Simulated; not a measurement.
# C2HgN2Se2, r2SCAN: a self-consistent calculation at fixed positions

Program: an electronic-structure code (development build), plane waves with its own PAW datasets. The cell is a known structure type with other elements put in, at an estimated volume. It was generated, and needn't be a real material.

## Input

Lengths are in Å, energies in eV and positions fractional. Keys for the starting density, mixing and convergence are left out.

```yaml
crystal:
  lattice:
    - [0.0, 4.136208, 0.0]
    - [5.565769, -2.068104, 0.0]
    - [0.605972, 0.0, -6.557047]
  atoms:
    - { symbol: C, position: [0.2597, 0.5194, 0.7739] }
    - { symbol: C, position: [0.7403, 0.4806, 0.2261] }
    - { symbol: Hg, position: [0.0, 0.0, 0.0] }
    - { symbol: "N", position: [0.358, 0.716, 0.8362] }
    - { symbol: "N", position: [0.642, 0.284, 0.1638] }
    - { symbol: Se, position: [0.1269, 0.2538, 0.6778] }
    - { symbol: Se, position: [0.8731, 0.7462, 0.3222] }
kpoints:
  mp_grid: { grid: [5, 3, 3], shift: [0.0, 0.0, 0.0] }
magnetization:
  spin_polarized: false
scf:
  occupations: { method: tetrahedron }
  lower_state_search: "off"
hamiltonian:
  pseudopotentials: { kind: paw }
  xc: r2scan
basis:
  ecutwfc: 500
```

## Result

- Free energy: -26053.5823 eV per cell, -3721.9403 eV per atom (its zero depends on the PAW datasets)
- Valence electrons: 70
- k-points at the start of the run: 23
- Spin: not polarised

Electrons near each atom are the smooth valence density's integral over a sphere (radii in Å: C 1.06, Hg 1.40, N 1.02, Se 1.40). The spheres may overlap, only waves up to 11 Å⁻¹ are summed, and the values aren't ionic charges.

| Atom | Electrons |
|---|---|
| C 1 | 4.82 |
| C 2 | 4.82 |
| Hg 3 | 18.59 |
| N 4 | 5.19 |
| N 5 | 5.19 |
| Se 6 | 15.60 |
| Se 7 | 15.60 |

Long-wave Fourier components of the smooth valence density, as the integral over the cell of the density times exp(-iG·r), in electrons:

| h k l | d, Å | Re | Im |
|---|---|---|---|
| 0 0 1 | 6.557 | 10.9 | 0.00 |
| 0 1 0 | 5.542 | 7.96 | 0.00 |
| 0 1 1 | 4.439 | 30.1 | 0.00 |
| 0 1 -1 | 4.053 | -1.66 | 0.00 |
| 1 0 0 | 3.875 | 26.7 | 0.00 |
| 1 -1 0 | 3.875 | 26.7 | 0.00 |
| 1 0 1 | 3.384 | 28.9 | 0.00 |
| 1 -1 -1 | 3.384 | 28.9 | 0.00 |
| 1 0 -1 | 3.290 | -20.3 | 0.00 |
| 1 -1 1 | 3.290 | -20.3 | 0.00 |
| 0 0 2 | 3.279 | -8.83 | 0.00 |
| 0 1 2 | 2.943 | -5.48 | 0.00 |
| 0 2 0 | 2.771 | -11.0 | 0.00 |
| 1 1 0 | 2.756 | 2.86 | 0.00 |

This state isn't known to be the ground state.
